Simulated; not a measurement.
# Ba2Zn2P2F2, PBE: a self-consistent calculation at fixed positions

Program: an electronic-structure code (development build), plane waves with its own PAW datasets. The cell is strained, with displaced atoms. It was generated, and needn't be a real material.

## Input

Lengths are in Å, energies in eV and positions fractional. Keys for the starting density, mixing and convergence are left out.

```yaml
crystal:
  lattice:
    - [4.256404, -0.002086, -0.000422]
    - [-0.002086, 4.255439, -0.006369]
    - [-0.00096, -0.014492, 9.648085]
  atoms:
    - { symbol: Ba, position: [0.258083, 0.23866, 0.332313] }
    - { symbol: Ba, position: [0.779322, 0.738257, 0.673543] }
    - { symbol: Zn, position: [0.255947, 0.743689, 0.995394] }
    - { symbol: Zn, position: [0.743169, 0.241403, 0.999427] }
    - { symbol: P, position: [0.731106, 0.745761, 0.155836] }
    - { symbol: P, position: [0.246327, 0.257188, 0.84896] }
    - { symbol: F, position: [0.250784, 0.743048, 0.503318] }
    - { symbol: F, position: [0.743921, 0.266599, 0.497651] }
kpoints:
  mp_grid: { grid: [4, 4, 2], shift: [0.0, 0.5, 0.0] }
magnetization:
  spin_polarized: false
scf:
  occupations: { method: fermi_dirac }
  lower_state_search: "off"
hamiltonian:
  pseudopotentials: { kind: paw }
  xc: pbe
basis:
  ecutwfc: 420
```

## Result

- Free energy: -21674.7177 eV per cell, -2709.3397 eV per atom (its zero depends on the PAW datasets)
- Energy extrapolated to zero smearing: -21674.7169 eV per cell
- Valence electrons: 68
- k-points at the start of the run: 16
- Spin: not polarised

Electrons near each atom are the smooth valence density's integral over a sphere (radii in Å: Ba 1.40, Zn 1.40, P 1.39, F 0.96). The spheres may overlap, only waves up to 11 Å⁻¹ are summed, and the values aren't ionic charges.

| Atom | Electrons |
|---|---|
| Ba 1 | 7.34 |
| Ba 2 | 7.35 |
| Zn 3 | 11.19 |
| Zn 4 | 11.18 |
| P 5 | 4.44 |
| P 6 | 4.50 |
| F 7 | 6.70 |
| F 8 | 6.70 |

Long-wave Fourier components of the smooth valence density, as its integral over the cell times exp(-iG·r), in electrons:

| h k l | d, Å | Re | Im |
|---|---|---|---|
| 0 0 1 | 9.648 | 6.03 | 0.47 |
| 0 0 2 | 4.824 | 24.1 | 0.90 |
| 1 0 0 | 4.256 | -0.63 | -0.12 |
| 0 1 0 | 4.255 | -1.04 | 0.03 |
| 0 1 -1 | 3.898 | 5.53 | 0.77 |
| 1 0 -1 | 3.895 | 2.68 | -1.25 |
| 1 0 1 | 3.894 | -4.56 | 1.51 |
| 0 1 1 | 3.889 | -3.66 | -0.62 |
| 0 0 3 | 3.216 | 9.58 | 0.70 |
| 0 1 -2 | 3.196 | -10.9 | -0.72 |
| 1 0 -2 | 3.192 | -11.4 | 0.19 |
| 1 0 2 | 3.191 | 9.07 | -0.77 |
| 0 1 2 | 3.187 | 9.54 | 0.07 |
| 1 -1 0 | 3.011 | -17.4 | -0.77 |

This state isn't known to be the ground state.
